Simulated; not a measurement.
# CrCo2Ga, r2SCAN: a self-consistent calculation at fixed positions

Program: an electronic-structure code (development build), plane waves with its own PAW datasets. The cell is a crystal's, with a point defect. It was generated, and needn't be a real material.

## Input

Lengths are in Å, energies in eV and positions fractional. Keys for the starting density, mixing and convergence are left out.

```yaml
crystal:
  lattice:
    - [0.059686, 2.945265, 2.963025]
    - [2.99036, 0.11529, 2.907422]
    - [3.030274, 2.929576, 0.075376]
  atoms:
    - { symbol: Cr, position: [0.184361, 0.328466, 0.167971] }
    - { symbol: Co, position: [0.800959, 0.789377, 0.663246] }
    - { symbol: Co, position: [0.025959, 0.09215, 0.973318] }
    - { symbol: Ga, position: [0.548349, 0.410771, 0.485184] }
kpoints:
  mp_grid: { grid: [5, 6, 5], shift: [0.0, 0.0, 0.5] }
magnetization:
  spin_polarized: false
scf:
  occupations: { method: fermi_dirac }
  lower_state_search: "off"
hamiltonian:
  pseudopotentials: { kind: paw }
  xc: r2scan
basis:
  ecutwfc: 500
```

## Result

- Free energy: -17432.5901 eV per cell, -4358.1475 eV per atom (its zero depends on the PAW datasets)
- Energy extrapolated to zero smearing: -17432.4793 eV per cell
- Valence electrons: 61
- k-points at the start of the run: 76
- Spin: not polarised

Electrons near each atom are the smooth valence density's integral over a sphere (radii in Å: Cr 1.40, Co 1.39, Ga 1.40). The spheres may overlap, only waves up to 11 Å⁻¹ are summed, and the values aren't ionic charges.

| Atom | Electrons |
|---|---|
| Cr 1 | 13.89 |
| Co 2 | 17.13 |
| Co 3 | 17.21 |
| Ga 4 | 12.92 |

Long-wave Fourier components of the smooth valence density, as the integral over the cell of the density times exp(-iG·r), in electrons:

| h k l | d, Å | Re | Im |
|---|---|---|---|
| 1 1 1 | 3.467 | -2.58 | -14.9 |
| 1 0 0 | 3.375 | 12.3 | 4.21 |
| 0 0 1 | 3.347 | 1.55 | 3.98 |
| 0 1 0 | 3.287 | 1.49 | -8.27 |
| 0 1 1 | 2.979 | -2.68 | -3.41 |
| 1 1 0 | 2.895 | -1.82 | 1.28 |
| 1 0 1 | 2.876 | 3.60 | -12.0 |
| 1 1 2 | 2.105 | 28.3 | 9.72 |
| 2 1 1 | 2.088 | 28.2 | -4.55 |
| 1 2 1 | 2.082 | 24.6 | -6.42 |
| 1 0 -1 | 2.071 | 28.9 | -14.1 |
| 1 -1 0 | 2.035 | 27.1 | 3.15 |
| 0 1 -1 | 1.996 | 23.3 | -15.7 |
| 1 2 2 | 1.814 | 1.60 | -9.56 |

This state isn't known to be the ground state. Spin polarisation was switched off, and a magnetic state may lie much lower.
